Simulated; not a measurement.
# Cs2Se6Y2Rh2, PBE with spin-orbit coupling: a self-consistent calculation at fixed positions

Program: an electronic-structure code (development build), plane waves with its own PAW datasets. The cell is a known structure type with other elements put in, at an estimated volume. It was generated, and needn't be a real material.

## Input

Lengths are in Å, energies in eV and positions fractional. Keys for the starting density, mixing and convergence are left out.

```yaml
crystal:
  lattice:
    - [4.134509, 0.0, 0.0]
    - [2.067255, -7.895046, 0.0]
    - [0.0, 0.0, -10.911534]
  atoms:
    - { symbol: Cs, position: [0.74095, 0.5181, 0.75] }
    - { symbol: Cs, position: [0.25905, 0.4819, 0.25] }
    - { symbol: Se, position: [0.3813, 0.2374, 0.9422] }
    - { symbol: Se, position: [0.6187, 0.7626, 0.4422] }
    - { symbol: Se, position: [0.6187, 0.7626, 0.0578] }
    - { symbol: Se, position: [0.3813, 0.2374, 0.5578] }
    - { symbol: "Y", position: [0.0, 0.0, 0.0] }
    - { symbol: "Y", position: [0.0, 0.0, 0.5] }
    - { symbol: Se, position: [0.05435, 0.8913, 0.75] }
    - { symbol: Se, position: [0.94565, 0.1087, 0.25] }
    - { symbol: Rh, position: [0.45945, 0.0811, 0.75] }
    - { symbol: Rh, position: [0.54055, 0.9189, 0.25] }
kpoints:
  mp_grid: { grid: [5, 3, 2], shift: [0.0, 0.5, 0.5] }
magnetization:
  noncollinear: true
  spin_orbit: true
scf:
  occupations: { method: fermi_dirac }
hamiltonian:
  pseudopotentials: { kind: paw_fr }
  xc: pbe
basis:
  ecutwfc: 420
```

## Result

- Free energy: -64687.2970 eV per cell, -5390.6081 eV per atom (its zero depends on the PAW datasets)
- Energy extrapolated to zero smearing: -64687.1194 eV per cell
- Valence electrons: 170
- k-points at the start of the run: 8
- Spin: spinor wavefunctions, with every site's spin moment under 0.01 μB

Electrons near each atom are the smooth valence density's integral over a sphere (radii in Å: Cs 1.40, Se 1.40, Y 1.40, Rh 1.40). The spheres may overlap, only waves up to 11 Å⁻¹ are summed, and the values aren't ionic charges.

| Atom | Electrons |
|---|---|
| Cs 1 | 6.69 |
| Cs 2 | 6.69 |
| Se 3 | 15.10 |
| Se 4 | 15.10 |
| Se 5 | 15.10 |
| Se 6 | 15.10 |
| Y 7 | 8.84 |
| Y 8 | 8.84 |
| Se 9 | 15.07 |
| Se 10 | 15.07 |
| Rh 11 | 16.22 |
| Rh 12 | 16.22 |

Long-wave Fourier components of the smooth valence density, as its integral over the cell times exp(-iG·r), in electrons:

| h k l | d, Å | Re | Im |
|---|---|---|---|
| 0 1 0 | 7.895 | 60.0 | 0.00 |
| 0 1 1 | 6.396 | 15.6 | 0.00 |
| 0 1 -1 | 6.396 | -15.6 | 0.00 |
| 0 0 2 | 5.456 | -10.6 | 0.00 |
| 0 1 2 | 4.488 | -15.8 | 0.00 |
| 0 1 -2 | 4.488 | -15.8 | 0.00 |
| 1 0 0 | 4.000 | -25.3 | 0.00 |
| 1 1 0 | 4.000 | -25.3 | 0.00 |
| 0 2 0 | 3.947 | -9.06 | 0.00 |
| 1 0 1 | 3.755 | 17.8 | 0.00 |
| 1 0 -1 | 3.755 | -17.8 | 0.00 |
| 1 1 1 | 3.755 | -17.8 | 0.00 |
| 1 1 -1 | 3.755 | 17.8 | 0.00 |
| 0 2 1 | 3.712 | 1.61 | 0.00 |

This state isn't known to be the ground state.
